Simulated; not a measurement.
# GeCOF3, PBE: a self-consistent calculation at fixed positions

Program: an electronic-structure code (development build), plane waves with its own PAW datasets. The system is an isolated atom, molecule or cluster in a periodic box.

## Input

Lengths are in Å, energies in eV and positions fractional. Keys for the starting density, mixing and convergence are left out.

```yaml
crystal:
  lattice:
    - [14.443779, 0.0, 0.0]
    - [0.0, 14.443779, 0.0]
    - [0.0, 0.0, 14.443779]
  atoms:
    - { symbol: Ge, position: [0.5, 0.5, 0.5] }
    - { symbol: C, position: [0.577078036, 0.577078036, 0.577078036] }
    - { symbol: O, position: [0.623046118, 0.623046118, 0.623046118] }
    - { symbol: F, position: [0.573234043, 0.426765957, 0.426765957] }
    - { symbol: F, position: [0.426765957, 0.573234043, 0.426765957] }
    - { symbol: F, position: [0.426765957, 0.426765957, 0.573234043] }
kpoints:
  mp_grid: { grid: [1, 1, 1], shift: [0.0, 0.0, 0.0] }
magnetization:
  spin_polarized: false
scf:
  occupations: { method: fermi_dirac }
  lower_state_search: "off"
hamiltonian:
  pseudopotentials: { kind: paw }
  xc: pbe
total_charge: -1
basis:
  ecutwfc: 420
```

## Result

- Free energy: -7537.1500 eV per cell, -1256.1917 eV per atom (its zero depends on the PAW datasets)
- Energy extrapolated to zero smearing: -7536.9556 eV per cell
- Valence electrons: 46
- k-points at the start of the run: 1
- Spin: not polarised

Electrons near each atom are the smooth valence density's integral over a sphere (radii in Å: Ge 1.40, C 1.06, O 0.95, F 0.96). The spheres may overlap, only waves up to 11 Å⁻¹ are summed, and the values aren't ionic charges.

| Atom | Electrons |
|---|---|
| Ge 1 | 13.91 |
| C 2 | 4.92 |
| O 3 | 6.00 |
| F 4 | 6.67 |
| F 5 | 6.67 |
| F 6 | 6.67 |

Long-wave Fourier components of the smooth valence density, as its integral over the cell times exp(-iG·r), in electrons:

| h k l | d, Å | Re | Im |
|---|---|---|---|
| 0 0 1 | 14.444 | -40.6 | 2.87 |
| 0 1 0 | 14.444 | -40.6 | 2.87 |
| 1 0 0 | 14.444 | -40.6 | 2.87 |
| 0 1 1 | 10.213 | 34.0 | -3.45 |
| 0 1 -1 | 10.213 | 38.6 | 0.00 |
| 1 0 1 | 10.213 | 34.0 | -3.45 |
| 1 0 -1 | 10.213 | 38.6 | 0.00 |
| 1 1 0 | 10.213 | 34.0 | -3.45 |
| 1 -1 0 | 10.213 | 38.6 | 0.00 |
| 1 1 1 | 8.339 | -28.1 | -1.41 |
| 1 1 -1 | 8.339 | -34.2 | 5.23 |
| 1 -1 1 | 8.339 | -34.2 | 5.23 |
| 1 -1 -1 | 8.339 | -34.2 | -5.23 |
| 0 0 2 | 7.222 | 27.3 | -3.26 |

This state isn't known to be the ground state.
